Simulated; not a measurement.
# PbTiO3, r2SCAN +U: a self-consistent calculation at fixed positions

Program: an electronic-structure code (development build), plane waves with its own PAW datasets. The cell is strained, with displaced atoms. It was generated, and needn't be a real material.

## Input

Lengths are in Å, energies in eV and positions fractional. Keys for the starting density, mixing and convergence are left out.

```yaml
crystal:
  lattice:
    - [4.183047, -0.152073, 0.065294]
    - [-0.152073, 3.98718, -0.111277]
    - [0.065294, -0.111277, 4.142387]
  atoms:
    - { symbol: Pb, position: [0.962245, 0.012339, 0.988312] }
    - { symbol: Ti, position: [0.489347, 0.446638, 0.439867] }
    - { symbol: O, position: [0.010706, 0.435706, 0.544702] }
    - { symbol: O, position: [0.510115, 0.026105, 0.534703] }
    - { symbol: O, position: [0.543038, 0.488853, 0.015002] }
kpoints:
  mp_grid: { grid: [4, 5, 4], shift: [0.5, 0.0, 0.5] }
magnetization:
  spin_polarized: false
scf:
  occupations: { method: fermi_dirac }
hamiltonian:
  pseudopotentials: { kind: paw }
  xc: r2scan
  hubbard:
    projectors: all-electron-ortho-atomic
    sites:
      - { species: Ti, l: d, u_eff: 1.36 }
      - { species: O, l: p, u_eff: 0.0 }
    v: [{ species: [Ti, O], l: [d, p], v: 1.52, r_cut: 2.105 }]
basis:
  ecutwfc: 500
```

## Result

- Free energy: -16135.4616 eV per cell, -3227.0923 eV per atom (its zero depends on the PAW datasets)
- Energy extrapolated to zero smearing: -16135.4616 eV per cell
- Valence electrons: 44
- k-points at the start of the run: 40
- Spin: not polarised

Electrons near each atom are the smooth valence density's integral over a sphere (radii in Å: Pb 1.40, Ti 1.40, O 0.95). The spheres may overlap, only waves up to 11 Å⁻¹ are summed, and the values aren't ionic charges.

| Atom | Electrons |
|---|---|
| Pb 1 | 11.74 |
| Ti 2 | 11.97 |
| O 3 | 5.64 |
| O 4 | 5.73 |
| O 5 | 5.71 |

Long-wave Fourier components of the smooth valence density, as the integral over the cell of the density times exp(-iG·r), in electrons:

| h k l | d, Å | Re | Im |
|---|---|---|---|
| 1 0 0 | 4.173 | -4.40 | 3.01 |
| 0 0 1 | 4.136 | -3.54 | -0.48 |
| 0 1 0 | 3.975 | -3.59 | -6.84 |
| 1 -1 0 | 2.989 | 9.64 | 0.43 |
| 1 0 1 | 2.980 | 9.37 | 7.29 |
| 0 1 -1 | 2.945 | 8.83 | 0.52 |
| 1 0 -1 | 2.897 | 9.37 | -0.47 |
| 0 1 1 | 2.793 | 8.00 | 6.74 |
| 1 1 0 | 2.778 | 8.97 | 2.50 |
| 1 -1 1 | 2.495 | 9.88 | -3.23 |
| 1 -1 -1 | 2.357 | 11.6 | 4.45 |
| 1 1 -1 | 2.326 | 10.1 | 2.02 |
| 1 1 1 | 2.287 | 11.5 | -5.24 |
| 2 0 0 | 2.087 | 18.4 | 0.27 |

This state isn't known to be the ground state.
